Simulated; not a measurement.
# Na14C14, revPBE: a self-consistent calculation at fixed positions

Program: an electronic-structure code (development build), plane waves with its own PAW datasets. The cell is a slab in vacuum. It was generated, and needn't be a real material.

## Input

Lengths are in Å, energies in eV and positions fractional. Keys for the starting density, mixing and convergence are left out.

```yaml
crystal:
  lattice:
    - [4.787553, 0.0, 0.0]
    - [-1.747464, 3.770987, 0.0]
    - [0.0, 0.0, 39.589905]
  atoms:
    - { symbol: Na, position: [0.268421, 0.152082, 0.024652] }
    - { symbol: Na, position: [0.481422, 0.791676, 0.131349] }
    - { symbol: Na, position: [0.649066, 0.376253, 0.236284] }
    - { symbol: Na, position: [0.883251, 0.011188, 0.343596] }
    - { symbol: Na, position: [0.056829, 0.607893, 0.44857] }
    - { symbol: Na, position: [0.258479, 0.245357, 0.554709] }
    - { symbol: Na, position: [0.443404, 0.875131, 0.659125] }
    - { symbol: Na, position: [0.886347, 0.451751, 0.079614] }
    - { symbol: Na, position: [0.089552, 0.098315, 0.184965] }
    - { symbol: Na, position: [0.274204, 0.697632, 0.290669] }
    - { symbol: Na, position: [0.474571, 0.300694, 0.397264] }
    - { symbol: Na, position: [0.672391, 0.932322, 0.502031] }
    - { symbol: Na, position: [0.861509, 0.536203, 0.607286] }
    - { symbol: Na, position: [0.061594, 0.18253, 0.714416] }
    - { symbol: C, position: [0.519203, 0.783511, 0.066073] }
    - { symbol: C, position: [0.695922, 0.380415, 0.170607] }
    - { symbol: C, position: [0.887968, 0.98981, 0.27349] }
    - { symbol: C, position: [0.087391, 0.625717, 0.383328] }
    - { symbol: C, position: [0.29438, 0.255038, 0.487656] }
    - { symbol: C, position: [0.479457, 0.869529, 0.593135] }
    - { symbol: C, position: [0.64975, 0.465284, 0.698873] }
    - { symbol: C, position: [0.679306, 0.855608, 0.040915] }
    - { symbol: C, position: [0.905779, 0.474171, 0.148458] }
    - { symbol: C, position: [0.060508, 0.080755, 0.250412] }
    - { symbol: C, position: [0.268467, 0.690805, 0.35774] }
    - { symbol: C, position: [0.454838, 0.317941, 0.463693] }
    - { symbol: C, position: [0.646379, 0.930526, 0.569998] }
    - { symbol: C, position: [0.834906, 0.565779, 0.673961] }
kpoints:
  mp_grid: { grid: [4, 5, 1], shift: [0.5, 0.0, 0.0] }
magnetization:
  spin_polarized: false
scf:
  occupations: { method: fermi_dirac }
  lower_state_search: "off"
hamiltonian:
  pseudopotentials: { kind: paw }
  xc: revpbe
basis:
  ecutwfc: 420
```

## Result

- Free energy: -24356.2559 eV per cell, -869.8663 eV per atom (its zero depends on the PAW datasets)
- Energy extrapolated to zero smearing: -24356.2559 eV per cell
- Valence electrons: 182
- k-points at the start of the run: 10
- Spin: not polarised

Electrons near each atom are the smooth valence density's integral over a sphere (radii in Å: Na 1.40, C 1.06). The spheres may overlap, only waves up to 11 Å⁻¹ are summed, and the values aren't ionic charges.

| Atom | Electrons |
|---|---|
| Na 1 | 8.18 |
| Na 2 | 8.27 |
| Na 3 | 8.26 |
| Na 4 | 8.24 |
| Na 5 | 8.26 |
| Na 6 | 8.25 |
| Na 7 | 8.26 |
| Na 8 | 8.25 |
| Na 9 | 8.29 |
| Na 10 | 8.24 |
| Na 11 | 8.26 |
| Na 12 | 8.25 |
| Na 13 | 8.26 |
| Na 14 | 8.20 |
| C 15 | 4.30 |
| C 16 | 4.17 |
| C 17 | 4.38 |
| C 18 | 4.12 |
| C 19 | 4.40 |
| C 20 | 4.42 |
| C 21 | 4.12 |
| C 22 | 4.27 |
| C 23 | 4.17 |
| C 24 | 4.39 |
| C 25 | 4.11 |
| C 26 | 4.40 |
| C 27 | 4.42 |
| C 28 | 4.14 |

Long-wave Fourier components of the smooth valence density, as its integral over the cell times exp(-iG·r), in electrons:

| h k l | d, Å | Re | Im |
|---|---|---|---|
| 0 0 1 | 39.590 | -39.2 | -41.9 |
| 0 0 2 | 19.795 | 2.80 | -40.2 |
| 0 0 3 | 13.197 | 12.6 | -10.8 |
| 0 0 4 | 9.898 | -2.74 | 0.62 |
| 0 0 5 | 7.918 | -6.95 | -12.2 |
| 0 0 6 | 6.598 | 2.37 | -16.3 |
| 0 0 7 | 5.656 | 7.55 | -4.90 |
| 0 0 8 | 4.949 | -3.84 | -0.34 |
| 0 0 9 | 4.399 | -15.3 | -29.0 |
| 1 0 0 | 4.344 | -0.57 | -0.35 |
| 1 0 1 | 4.318 | 1.00 | -0.48 |
| 1 0 -1 | 4.318 | 4.70 | 9.30 |
| 1 0 2 | 4.243 | -0.23 | 1.64 |
| 1 0 -2 | 4.243 | -28.9 | -12.2 |

This state isn't known to be the ground state.
